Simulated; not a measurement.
# V2Cu2Li2O8, r2SCAN +U: a self-consistent calculation at fixed positions

Program: an electronic-structure code (development build), plane waves with its own PAW datasets. The cell is strained, with displaced atoms. It was generated, and needn't be a real material.

## Input

Lengths are in Å, energies in eV and positions fractional. Keys for the starting density, mixing and convergence are left out.

```yaml
crystal:
  lattice:
    - [-0.025856, 5.820295, 0.037356]
    - [5.600102, -0.025153, -0.013604]
    - [2.797654, 2.869441, -4.352932]
  atoms:
    - { symbol: V, position: [0.623487, 0.367297, 0.251677], spin: 2.0 }
    - { symbol: V, position: [0.364099, 0.610291, 0.763982], spin: -2.0 }
    - { symbol: Cu, position: [0.997753, 0.992957, 0.009527], spin: 1.0 }
    - { symbol: Cu, position: [0.501211, 0.001877, 0.995996], spin: -1.0 }
    - { symbol: Li, position: [0.99968, 0.007399, 0.495463] }
    - { symbol: Li, position: [0.997591, 0.506532, 0.50613] }
    - { symbol: O, position: [0.241537, 0.246757, 0.510078] }
    - { symbol: O, position: [0.734065, 0.243681, 0.520625] }
    - { symbol: O, position: [0.746118, 0.751901, 0.497828] }
    - { symbol: O, position: [0.249992, 0.747974, 0.496732] }
    - { symbol: O, position: [0.254917, 0.25619, 0.000598] }
    - { symbol: O, position: [0.245984, 0.751352, 0.989341] }
    - { symbol: O, position: [0.752856, 0.241417, 0.010126] }
    - { symbol: O, position: [0.761616, 0.762861, 0.997764] }
kpoints:
  mp_grid: { grid: [4, 4, 4], shift: [0.5, 0.0, 0.5] }
magnetization:
  spin_polarized: true
scf:
  occupations: { method: methfessel_paxton, width: 0.0383 }
hamiltonian:
  pseudopotentials: { kind: paw }
  xc: r2scan
  hubbard:
    projectors: all-electron-ortho-atomic
    sites: [{ species: V, l: d, u: 5.8, j: 0.45 }]
basis:
  ecutwfc: 500
```

## Result

- Free energy: -24049.8432 eV per cell, -1717.8459 eV per atom (its zero depends on the PAW datasets)
- Energy extrapolated to zero smearing: -24049.8434 eV per cell
- Valence electrons: 118
- k-points at the start of the run: 32
- Spin: collinear
- Total spin moment of the cell: about -2.0 μB

Electrons near each atom are the smooth valence density's integral over a sphere (radii in Å: V 1.40, Cu 1.40, Li 1.40, O 0.95). The spheres may overlap, only waves up to 11 Å⁻¹ are summed, and the values aren't ionic charges. The spin moments are the program's own, from other spheres that don't overlap.

| Atom | Electrons | Spin moment, μB |
|---|---|---|
| V 1 | 13.41 | 0.75 |
| V 2 | 13.99 | 0.53 |
| Cu 3 | 18.89 | -0.86 |
| Cu 4 | 18.71 | -0.83 |
| Li 5 | 3.49 | 0.00 |
| Li 6 | 3.52 | 0.00 |
| O 7 | 5.67 | -0.24 |
| O 8 | 5.70 | -0.24 |
| O 9 | 5.66 | -0.31 |
| O 10 | 5.67 | -0.28 |
| O 11 | 5.84 | -0.16 |
| O 12 | 5.79 | -0.21 |
| O 13 | 5.79 | -0.23 |
| O 14 | 5.73 | -0.31 |

Long-wave Fourier components of the smooth valence density, as its integral over the cell times exp(-iG·r), in electrons:

| h k l | d, Å | Re | Im |
|---|---|---|---|
| 1 0 0 | 4.871 | -9.47 | -0.17 |
| 1 0 1 | 4.814 | 10.9 | -1.17 |
| 0 1 1 | 4.724 | 19.1 | -0.47 |
| 0 1 0 | 4.703 | 19.3 | -0.53 |
| 0 0 1 | 4.364 | 28.6 | 0.34 |
| 1 -1 0 | 4.053 | -0.13 | -0.16 |
| 1 1 1 | 4.017 | -0.21 | 1.14 |
| 1 -1 -1 | 2.989 | 16.0 | 1.54 |
| 1 1 0 | 2.964 | 15.8 | 4.38 |
| 1 -1 1 | 2.952 | -15.9 | -0.59 |
| 1 1 2 | 2.948 | -16.0 | -0.34 |
| 2 0 1 | 2.910 | 8.95 | 0.87 |
| 0 2 1 | 2.800 | 39.6 | 2.61 |
| 1 0 -1 | 2.616 | -14.1 | 0.44 |

This state isn't known to be the ground state.
